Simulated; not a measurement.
# Ca2Pd6O8, a composed functional: a self-consistent calculation at fixed positions

Program: an electronic-structure code (development build), plane waves with its own PAW datasets. The cell is strained, with displaced atoms. It was generated, and needn't be a real material.

## Input

Lengths are in Å, energies in eV and positions fractional. Keys for the starting density, mixing and convergence are left out.

```yaml
crystal:
  lattice:
    - [5.787218, 0.006137, 0.063006]
    - [0.006137, 5.702042, -0.005374]
    - [0.063006, -0.005374, 5.552116]
  atoms:
    - { symbol: Ca, position: [0.006341, 0.000753, 0.004119] }
    - { symbol: Ca, position: [0.510626, 0.498832, 0.489381] }
    - { symbol: Pd, position: [0.245192, 0.001028, 0.496099] }
    - { symbol: Pd, position: [0.50256, 0.760279, 0.99285] }
    - { symbol: Pd, position: [0.751289, 0.983111, 0.511741] }
    - { symbol: Pd, position: [0.492565, 0.257666, 0.003433] }
    - { symbol: Pd, position: [0.003579, 0.501278, 0.764112] }
    - { symbol: Pd, position: [0.9937, 0.501468, 0.250616] }
    - { symbol: O, position: [0.262316, 0.242011, 0.255922] }
    - { symbol: O, position: [0.26211, 0.738382, 0.743416] }
    - { symbol: O, position: [0.752597, 0.749826, 0.235901] }
    - { symbol: O, position: [0.729996, 0.244935, 0.763724] }
    - { symbol: O, position: [0.753069, 0.750177, 0.754966] }
    - { symbol: O, position: [0.743341, 0.246779, 0.2682] }
    - { symbol: O, position: [0.223393, 0.264375, 0.741296] }
    - { symbol: O, position: [0.252838, 0.742648, 0.252987] }
kpoints:
  mp_grid: { grid: [3, 3, 3], shift: [0.5, 0.0, 0.5] }
magnetization:
  spin_polarized: false
scf:
  occupations: { method: fermi_dirac }
  lower_state_search: "off"
hamiltonian:
  pseudopotentials: { kind: paw }
  xc:
    exchange: { pbe: { weight: 1.0, kappa: 0.867, mu: 0.1034 } }
    correlation: lyp
basis:
  ecutwfc: 420
```

## Result

- Free energy: -49311.7383 eV per cell, -3081.9836 eV per atom (its zero depends on the PAW datasets)
- Energy extrapolated to zero smearing: -49311.6937 eV per cell
- Valence electrons: 176
- k-points at the start of the run: 14
- Spin: not polarised

Electrons near each atom are the smooth valence density's integral over a sphere (radii in Å: Ca 1.40, Pd 1.40, O 0.95). The spheres may overlap, only waves up to 11 Å⁻¹ are summed, and the values aren't ionic charges.

| Atom | Electrons |
|---|---|
| Ca 1 | 8.62 |
| Ca 2 | 8.69 |
| Pd 3 | 17.81 |
| Pd 4 | 17.82 |
| Pd 5 | 17.81 |
| Pd 6 | 17.82 |
| Pd 7 | 17.82 |
| Pd 8 | 17.60 |
| O 9 | 5.75 |
| O 10 | 5.69 |
| O 11 | 5.71 |
| O 12 | 5.70 |
| O 13 | 5.78 |
| O 14 | 5.67 |
| O 15 | 5.73 |
| O 16 | 5.69 |

Long-wave Fourier components of the smooth valence density, as its integral over the cell times exp(-iG·r), in electrons:

| h k l | d, Å | Re | Im |
|---|---|---|---|
| 1 0 0 | 5.786 | -0.13 | 0.08 |
| 0 1 0 | 5.702 | -0.45 | 1.71 |
| 0 0 1 | 5.551 | 1.00 | 0.33 |
| 1 1 0 | 4.066 | -16.0 | 0.44 |
| 1 -1 0 | 4.057 | -11.3 | -0.32 |
| 1 0 1 | 4.051 | -13.8 | 0.49 |
| 0 1 -1 | 3.981 | -13.6 | -0.77 |
| 0 1 1 | 3.974 | -15.6 | -0.16 |
| 1 0 -1 | 3.962 | -12.6 | -0.37 |
| 1 1 1 | 3.303 | -2.69 | -0.37 |
| 1 -1 1 | 3.302 | -6.46 | -0.26 |
| 1 1 -1 | 3.258 | -0.69 | 0.99 |
| 1 -1 -1 | 3.249 | 2.86 | 0.81 |
| 2 0 0 | 2.893 | -0.34 | -1.62 |

This state isn't known to be the ground state.
